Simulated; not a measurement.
# Ag2K2F8, a composed functional: a self-consistent calculation at fixed positions

Program: an electronic-structure code (development build), plane waves with its own PAW datasets. The cell matches entry 4027806 of the Crystallography Open Database, at 1.035 times its volume per atom.

## Input

Lengths are in Å, energies in eV and positions fractional. Keys for the starting density, mixing and convergence are left out.

```yaml
crystal:
  lattice:
    - [0.0, 5.913855, 0.0]
    - [5.913855, 0.0, 0.0]
    - [2.956928, 2.956928, -5.842549]
  atoms:
    - { symbol: Ag, position: [0.5, 0.0, 0.0] }
    - { symbol: Ag, position: [0.0, 0.5, 0.0] }
    - { symbol: K, position: [0.25, 0.25, 0.5] }
    - { symbol: K, position: [0.75, 0.75, 0.5] }
    - { symbol: F, position: [0.7768, 0.2768, 0.7716] }
    - { symbol: F, position: [0.2768, 0.4516, 0.7716] }
    - { symbol: F, position: [0.4516, 0.9516, 0.7716] }
    - { symbol: F, position: [0.9516, 0.7768, 0.7716] }
    - { symbol: F, position: [0.7232, 0.5484, 0.2284] }
    - { symbol: F, position: [0.2232, 0.7232, 0.2284] }
    - { symbol: F, position: [0.0484, 0.2232, 0.2284] }
    - { symbol: F, position: [0.5484, 0.0484, 0.2284] }
kpoints:
  mp_grid: { grid: [4, 4, 3], shift: [0.0, 0.0, 0.5] }
magnetization:
  spin_polarized: false
scf:
  occupations: { method: fermi_dirac }
  lower_state_search: "off"
hamiltonian:
  pseudopotentials: { kind: paw }
  xc: { exchange: r2scan, correlation: pbe }
basis:
  ecutwfc: 500
```

## Result

- Free energy: -24770.2340 eV per cell, -2064.1862 eV per atom (its zero depends on the PAW datasets)
- Energy extrapolated to zero smearing: -24770.2340 eV per cell
- Valence electrons: 112
- k-points at the start of the run: 17
- Spin: not polarised

Electrons near each atom are the smooth valence density's integral over a sphere (radii in Å: Ag 1.40, K 1.40, F 0.96). The spheres may overlap, only waves up to 11 Å⁻¹ are summed, and the values aren't ionic charges.

| Atom | Electrons |
|---|---|
| Ag 1 | 18.63 |
| Ag 2 | 18.63 |
| K 3 | 7.84 |
| K 4 | 7.84 |
| F 5 | 6.73 |
| F 6 | 6.73 |
| F 7 | 6.73 |
| F 8 | 6.73 |
| F 9 | 6.73 |
| F 10 | 6.73 |
| F 11 | 6.73 |
| F 12 | 6.73 |

Long-wave Fourier components of the smooth valence density, as its integral over the cell times exp(-iG·r), in electrons:

| h k l | d, Å | Re | Im |
|---|---|---|---|
| 0 0 1 | 5.843 | 25.5 | 0.00 |
| 1 -1 0 | 4.182 | -30.5 | 0.00 |
| 1 1 1 | 4.182 | -30.5 | 0.00 |
| 1 -1 1 | 3.401 | -39.7 | 0.00 |
| 1 -1 -1 | 3.401 | -39.7 | 0.00 |
| 1 1 0 | 3.401 | -39.7 | 0.00 |
| 1 1 2 | 3.401 | -39.7 | 0.00 |
| 0 2 1 | 2.957 | 14.7 | 0.00 |
| 2 0 1 | 2.957 | 14.7 | 0.00 |
| 0 0 2 | 2.921 | -7.54 | 0.00 |
| 0 2 0 | 2.638 | 10.9 | 0.00 |
| 0 2 2 | 2.638 | 10.9 | 0.00 |
| 2 0 0 | 2.638 | 10.9 | 0.00 |
| 2 0 2 | 2.638 | 10.9 | 0.00 |

This state isn't known to be the ground state.
